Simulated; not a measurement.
# CoFeCu2Ga2, RPBE: a self-consistent calculation at fixed positions

Program: an electronic-structure code (development build), plane waves with its own PAW datasets. The cell is a stack of two films. It was generated, and needn't be a real material.

## Input

Lengths are in Å, energies in eV and positions fractional. Keys for the starting density, mixing and convergence are left out.

```yaml
crystal:
  lattice:
    - [3.042756, -0.003662, -0.003408]
    - [-0.003662, 3.01783, 0.02004]
    - [-0.011433, 0.067235, 10.138938]
  atoms:
    - { symbol: Co, position: [0.91094, 0.124282, 0.069013], spin: 3.0 }
    - { symbol: Fe, position: [0.402668, 0.60221, 0.202287], spin: -4.0 }
    - { symbol: Cu, position: [0.940815, 0.480556, 0.549324], spin: 1.0 }
    - { symbol: Cu, position: [0.915717, 0.46426, 0.895188], spin: -1.0 }
    - { symbol: Ga, position: [0.441216, 0.978181, 0.375318] }
    - { symbol: Ga, position: [0.446483, 0.999833, 0.715973] }
kpoints:
  mp_grid: { grid: [6, 6, 2], shift: [0.0, 0.5, 0.5] }
magnetization:
  spin_polarized: true
scf:
  occupations: { method: gaussian, width: 0.0398 }
hamiltonian:
  pseudopotentials: { kind: paw }
  xc: rpbe
basis:
  ecutwfc: 420
```

## Result

- Free energy: -30451.4300 eV per cell, -5075.2383 eV per atom (its zero depends on the PAW datasets)
- Energy extrapolated to zero smearing: -30451.4282 eV per cell
- Valence electrons: 97
- k-points at the start of the run: 36
- Spin: collinear
- Total spin moment of the cell: about -4.0 μB

Electrons near each atom are the smooth valence density's integral over a sphere (radii in Å: Co 1.39, Fe 1.40, Cu 1.40, Ga 1.40). The spheres may overlap, only waves up to 11 Å⁻¹ are summed, and the values aren't ionic charges. The spin moments are the program's own, from other spheres that don't overlap.

| Atom | Electrons | Spin moment, μB |
|---|---|---|
| Co 1 | 16.77 | -1.65 |
| Fe 2 | 15.78 | -2.32 |
| Cu 3 | 18.36 | 0.01 |
| Cu 4 | 18.66 | -0.08 |
| Ga 5 | 12.21 | 0.02 |
| Ga 6 | 11.83 | 0.01 |

Long-wave Fourier components of the smooth valence density, as its integral over the cell times exp(-iG·r), in electrons:

| h k l | d, Å | Re | Im |
|---|---|---|---|
| 0 0 1 | 10.138 | 5.07 | -1.38 |
| 0 0 2 | 5.069 | 6.29 | -6.28 |
| 0 0 3 | 3.379 | -8.57 | 6.58 |
| 1 0 0 | 3.043 | 10.4 | 6.50 |
| 0 1 0 | 3.018 | -10.8 | -5.79 |
| 1 0 -1 | 2.916 | 20.4 | -5.98 |
| 1 0 1 | 2.913 | 2.69 | 21.4 |
| 0 1 1 | 2.903 | 5.81 | -13.2 |
| 0 1 -1 | 2.882 | -6.40 | -2.09 |
| 1 0 -2 | 2.611 | 34.4 | 20.4 |
| 0 1 2 | 2.608 | -11.6 | -14.3 |
| 1 0 2 | 2.606 | 33.2 | 13.9 |
| 0 1 -2 | 2.578 | -7.73 | -10.7 |
| 0 0 4 | 2.535 | -8.27 | -1.64 |

This state isn't known to be the ground state.
